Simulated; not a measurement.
# SnUNi2, PBE: a self-consistent calculation at fixed positions

Program: an electronic-structure code (development build), plane waves with its own PAW datasets. The cell matches entry 1539137 of the Crystallography Open Database, at 1.044 times its volume per atom.

## Input

Lengths are in Å, energies in eV and positions fractional. Keys for the starting density, mixing and convergence are left out.

```yaml
crystal:
  lattice:
    - [0.0, 3.2889372, 3.2889372]
    - [3.2889372, 0.0, 3.2889372]
    - [3.2889372, 3.2889372, 0.0]
  atoms:
    - { symbol: Sn, position: [0.0, 0.0, 0.0] }
    - { symbol: U, position: [0.5, 0.5, 0.5], spin: 0.13 }
    - { symbol: Ni, position: [0.25, 0.25, 0.25], spin: 1.3 }
    - { symbol: Ni, position: [0.75, 0.75, 0.75], spin: 1.3 }
kpoints:
  mp_grid: { grid: [5, 5, 5], shift: [0.0, 0.0, 0.0] }
magnetization:
  spin_polarized: true
scf:
  occupations: { method: fermi_dirac, width: 0.0441 }
hamiltonian:
  pseudopotentials: { kind: paw }
  xc: pbe
basis:
  ecutwfc: 420
```

## Result

- Free energy: -31795.0277 eV per cell, -7948.7569 eV per atom (its zero depends on the PAW datasets)
- Valence electrons: 64
- Spin: collinear
- Total spin moment of the cell: about 1.2 μB

Electrons near each atom are the smooth valence density's integral over a sphere (radii in Å: Sn 1.40, U 1.40, Ni 1.38). The spheres may overlap, only waves up to 11 Å⁻¹ are summed, and the values aren't ionic charges. The spin moments are the program's own, from other spheres that don't overlap.

| Atom | Electrons | Spin moment, μB |
|---|---|---|
| Sn 1 | 12.30 | -0.01 |
| U 2 | 10.89 | 1.46 |
| Ni 3 | 17.65 | -0.21 |
| Ni 4 | 17.65 | -0.21 |

Long-wave Fourier components of the smooth valence density, as the integral over the cell of the density times exp(-iG·r), in electrons:

| h k l | d, Å | Re | Im |
|---|---|---|---|
| 0 0 1 | 3.798 | 2.17 | 0.00 |
| 0 1 0 | 3.798 | 2.17 | 0.00 |
| 1 0 0 | 3.798 | 2.17 | 0.00 |
| 1 1 1 | 3.798 | 2.17 | 0.00 |
| 0 1 1 | 3.289 | -13.4 | 0.00 |
| 1 0 1 | 3.289 | -13.4 | 0.00 |
| 1 1 0 | 3.289 | -13.4 | 0.00 |
| 1 2 1 | 2.326 | 32.9 | 0.00 |
| 2 1 1 | 2.326 | 32.9 | 0.00 |
| 0 1 -1 | 2.326 | 32.9 | 0.00 |
| 1 0 -1 | 2.326 | 32.9 | 0.00 |
| 1 1 2 | 2.326 | 32.9 | 0.00 |
| 1 -1 0 | 2.326 | 32.9 | 0.00 |
| 1 1 -1 | 1.983 | 3.22 | 0.00 |

This state isn't known to be the ground state. An open f shell has many self-consistent states, and a run often ends in a higher one.
